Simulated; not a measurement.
# Pt3Cr, PBEsol with spin-orbit coupling: a self-consistent calculation at fixed positions

Program: an electronic-structure code (development build), plane waves with its own PAW datasets. The cell is a known structure type with other elements put in, at an estimated volume. It was generated, and needn't be a real material.

## Input

Lengths are in Å, energies in eV and positions fractional. Keys for the starting density, mixing and convergence are left out.

```yaml
crystal:
  lattice:
    - [3.871864, 0.0, 0.0]
    - [0.0, 3.871864, 0.0]
    - [0.0, 0.0, 3.871864]
  atoms:
    - { symbol: Pt, position: [0.0, 0.5, 0.5] }
    - { symbol: Pt, position: [0.5, 0.0, 0.5] }
    - { symbol: Pt, position: [0.5, 0.5, 0.0] }
    - { symbol: Cr, position: [0.0, 0.0, 0.0], spin: 3, spin_axis: [0.0, 0.0, 1.0] }
kpoints:
  mp_grid: { grid: [5, 5, 5], shift: [0.5, 0.5, 0.5] }
magnetization:
  noncollinear: true
  spin_orbit: true
scf:
  occupations: { method: fermi_dirac }
hamiltonian:
  pseudopotentials: { kind: paw_fr }
  xc: pbesol
basis:
  ecutwfc: 420
```

## Result

- Free energy: -40603.6140 eV per cell, -10150.9035 eV per atom (its zero depends on the PAW datasets)
- Energy extrapolated to zero smearing: -40603.5401 eV per cell
- Valence electrons: 68
- k-points at the start of the run: 18
- Spin: spinor wavefunctions
- Total spin moment of the cell: about (0.0, 0.0, 2.7) μB

Electrons near each atom are the smooth valence density's integral over a sphere (radii in Å: Pt 1.40, Cr 1.40). The spheres may overlap, only waves up to 11 Å⁻¹ are summed, and the values aren't ionic charges. The spin moments are the program's own, under a smooth weight round each atom that overlaps its neighbours', so an atom can show some of a neighbour's spin and they needn't add up to the total.

| Atom | Electrons | Spin moment (x, y, z), μB |
|---|---|---|
| Pt 1 | 17.16 | 0.00, 0.00, -0.01 |
| Pt 2 | 17.16 | 0.00, 0.00, -0.01 |
| Pt 3 | 17.16 | 0.00, 0.00, -0.01 |
| Cr 4 | 13.41 | 0.00, 0.00, 2.46 |

Long-wave Fourier components of the smooth valence density, as its integral over the cell times exp(-iG·r), in electrons:

| h k l | d, Å | Re | Im |
|---|---|---|---|
| 0 0 1 | 3.872 | -2.32 | 0.00 |
| 0 1 0 | 3.872 | -2.32 | 0.00 |
| 1 0 0 | 3.872 | -2.32 | 0.00 |
| 0 1 1 | 2.738 | -1.11 | 0.00 |
| 0 1 -1 | 2.738 | -1.11 | 0.00 |
| 1 0 1 | 2.738 | -1.11 | 0.00 |
| 1 0 -1 | 2.738 | -1.11 | 0.00 |
| 1 1 0 | 2.738 | -1.11 | 0.00 |
| 1 -1 0 | 2.738 | -1.11 | 0.00 |
| 1 1 1 | 2.235 | 30.1 | 0.00 |
| 1 1 -1 | 2.235 | 30.1 | 0.00 |
| 1 -1 1 | 2.235 | 30.1 | 0.00 |
| 1 -1 -1 | 2.235 | 30.1 | 0.00 |
| 0 0 2 | 1.936 | 24.3 | 0.00 |

This state isn't known to be the ground state.
